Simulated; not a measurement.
# Sc2Se4V2O2, r2SCAN: a self-consistent calculation at fixed positions

Program: an electronic-structure code (development build), plane waves with its own PAW datasets. The cell is a known structure type with other elements put in, at an estimated volume. It was generated, and needn't be a real material.

## Input

Lengths are in Å, energies in eV and positions fractional. Keys for the starting density, mixing and convergence are left out.

```yaml
crystal:
  lattice:
    - [0.0, 3.749192, 0.0]
    - [5.650225, -1.874596, 0.0]
    - [0.027238, 0.0, -8.139876]
  atoms:
    - { symbol: Sc, position: [0.23032, 0.46064, 0.80207] }
    - { symbol: Sc, position: [0.76968, 0.53936, 0.19793] }
    - { symbol: Se, position: [0.95307, 0.90614, 0.80056] }
    - { symbol: Se, position: [0.04693, 0.09386, 0.19944] }
    - { symbol: Se, position: [0.64068, 0.28136, 0.53517] }
    - { symbol: Se, position: [0.35932, 0.71864, 0.46483] }
    - { symbol: V, position: [0.5, 0.0, 0.0] }
    - { symbol: V, position: [0.0, 0.0, 0.5] }
    - { symbol: O, position: [0.6629, 0.3258, 0.9418] }
    - { symbol: O, position: [0.3371, 0.6742, 0.0582] }
kpoints:
  mp_grid: { grid: [5, 3, 3], shift: [0.0, 0.0, 0.5] }
magnetization:
  spin_polarized: false
scf:
  occupations: { method: fermi_dirac }
  lower_state_search: "off"
hamiltonian:
  pseudopotentials: { kind: paw }
  xc: r2scan
basis:
  ecutwfc: 500
```

## Result

- Free energy: -33176.5133 eV per cell, -3317.6513 eV per atom (its zero depends on the PAW datasets)
- Energy extrapolated to zero smearing: -33176.3196 eV per cell
- Valence electrons: 124
- k-points at the start of the run: 23
- Spin: not polarised

Electrons near each atom are the smooth valence density's integral over a sphere (radii in Å: Sc 1.40, Se 1.40, V 1.40, O 0.95). The spheres may overlap, only waves up to 11 Å⁻¹ are summed, and the values aren't ionic charges.

| Atom | Electrons |
|---|---|
| Sc 1 | 9.23 |
| Sc 2 | 9.23 |
| Se 3 | 15.22 |
| Se 4 | 15.22 |
| Se 5 | 15.20 |
| Se 6 | 15.20 |
| V 7 | 12.69 |
| V 8 | 12.32 |
| O 9 | 5.71 |
| O 10 | 5.71 |

Long-wave Fourier components of the smooth valence density, as its integral over the cell times exp(-iG·r), in electrons:

| h k l | d, Å | Re | Im |
|---|---|---|---|
| 0 0 1 | 8.140 | -2.88 | 0.00 |
| 0 1 0 | 5.650 | 18.0 | 0.00 |
| 0 1 1 | 4.649 | 1.16 | 0.00 |
| 0 1 -1 | 4.634 | 3.57 | 0.00 |
| 0 0 2 | 4.070 | 17.9 | 0.00 |
| 1 0 0 | 3.558 | 4.43 | 0.00 |
| 1 -1 0 | 3.558 | 4.43 | 0.00 |
| 0 1 2 | 3.308 | -4.76 | 0.00 |
| 0 1 -2 | 3.297 | 14.8 | 0.00 |
| 1 0 1 | 3.262 | -1.25 | 0.00 |
| 1 -1 -1 | 3.262 | -1.25 | 0.00 |
| 1 0 -1 | 3.259 | 0.26 | 0.00 |
| 1 -1 1 | 3.259 | 0.26 | 0.00 |
| 0 2 0 | 2.825 | 10.0 | 0.00 |

This state isn't known to be the ground state.
